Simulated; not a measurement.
# Ca2Cu2O2S2, B3LYP: a self-consistent calculation at fixed positions

Program: an electronic-structure code (development build), plane waves with its own PAW datasets. The cell is a known structure type with other elements put in, then strained and with its atoms displaced. It was generated, and needn't be a real material.

## Input

Lengths are in Å, energies in eV and positions fractional. Keys for the starting density, mixing and convergence are left out.

```yaml
crystal:
  lattice:
    - [3.841276, 0.095981, 0.024144]
    - [0.095981, 3.840043, -0.079797]
    - [0.051915, -0.171586, 8.189147]
  atoms:
    - { symbol: Ca, position: [0.262537, 0.246672, 0.150513] }
    - { symbol: Ca, position: [0.741349, 0.74949, 0.844124] }
    - { symbol: Cu, position: [0.254735, 0.733058, 0.506763] }
    - { symbol: Cu, position: [0.775312, 0.266624, 0.510121] }
    - { symbol: O, position: [0.242037, 0.759338, 0.011153] }
    - { symbol: O, position: [0.721397, 0.24965, 0.012997] }
    - { symbol: S, position: [0.281195, 0.278197, 0.660807] }
    - { symbol: S, position: [0.753649, 0.711583, 0.322624] }
kpoints:
  mp_grid: { grid: [3, 3, 1], shift: [0, 0, 0] }
magnetization:
  spin_polarized: false
scf:
  occupations: { method: methfessel_paxton, width: 0.0197 }
hamiltonian:
  pseudopotentials: { kind: paw }
  xc: b3lyp
basis:
  ecutwfc: 420
```

## Result

The hybrid ran on the mesh above. Its free energy and density were then corrected to a 5×5×3 mesh, by adding the change that a BLYP run showed between the two meshes.

- Free energy: -19867.2283 eV per cell, -2483.4035 eV per atom (its zero depends on the PAW datasets)
- Valence electrons: 82
- k-points at the start of the run: 5
- Spin: not polarised

Electrons near each atom are the smooth valence density's integral over a sphere (radii in Å: Ca 1.40, Cu 1.40, O 0.95, S 1.32). The spheres may overlap, only waves up to 11 Å⁻¹ are summed, and the values aren't ionic charges.

| Atom | Electrons |
|---|---|
| Ca 1 | 8.78 |
| Ca 2 | 8.52 |
| Cu 3 | 18.83 |
| Cu 4 | 18.84 |
| O 5 | 5.58 |
| O 6 | 5.59 |
| S 7 | 5.56 |
| S 8 | 5.35 |

Long-wave Fourier components of the smooth valence density, as its integral over the cell times exp(-iG·r), in electrons:

| h k l | d, Å | Re | Im |
|---|---|---|---|
| 0 0 1 | 8.183 | -19.5 | 0.90 |
| 0 0 2 | 4.092 | 34.0 | -5.68 |
| 1 0 0 | 3.837 | -0.14 | -0.26 |
| 0 1 0 | 3.834 | -4.51 | -0.13 |
| 0 1 -1 | 3.529 | 8.80 | 0.19 |
| 1 0 1 | 3.494 | -7.70 | -0.13 |
| 1 0 -1 | 3.456 | 2.12 | 0.50 |
| 0 1 1 | 3.417 | -0.22 | -0.03 |
| 0 1 -2 | 2.858 | 12.7 | -0.74 |
| 1 0 2 | 2.819 | -11.7 | -0.62 |
| 1 1 0 | 2.783 | 21.1 | -1.50 |
| 1 0 -2 | 2.779 | 14.8 | -1.46 |
| 0 1 2 | 2.740 | -16.4 | -0.51 |
| 0 0 3 | 2.728 | -25.1 | 2.73 |

This state isn't known to be the ground state.
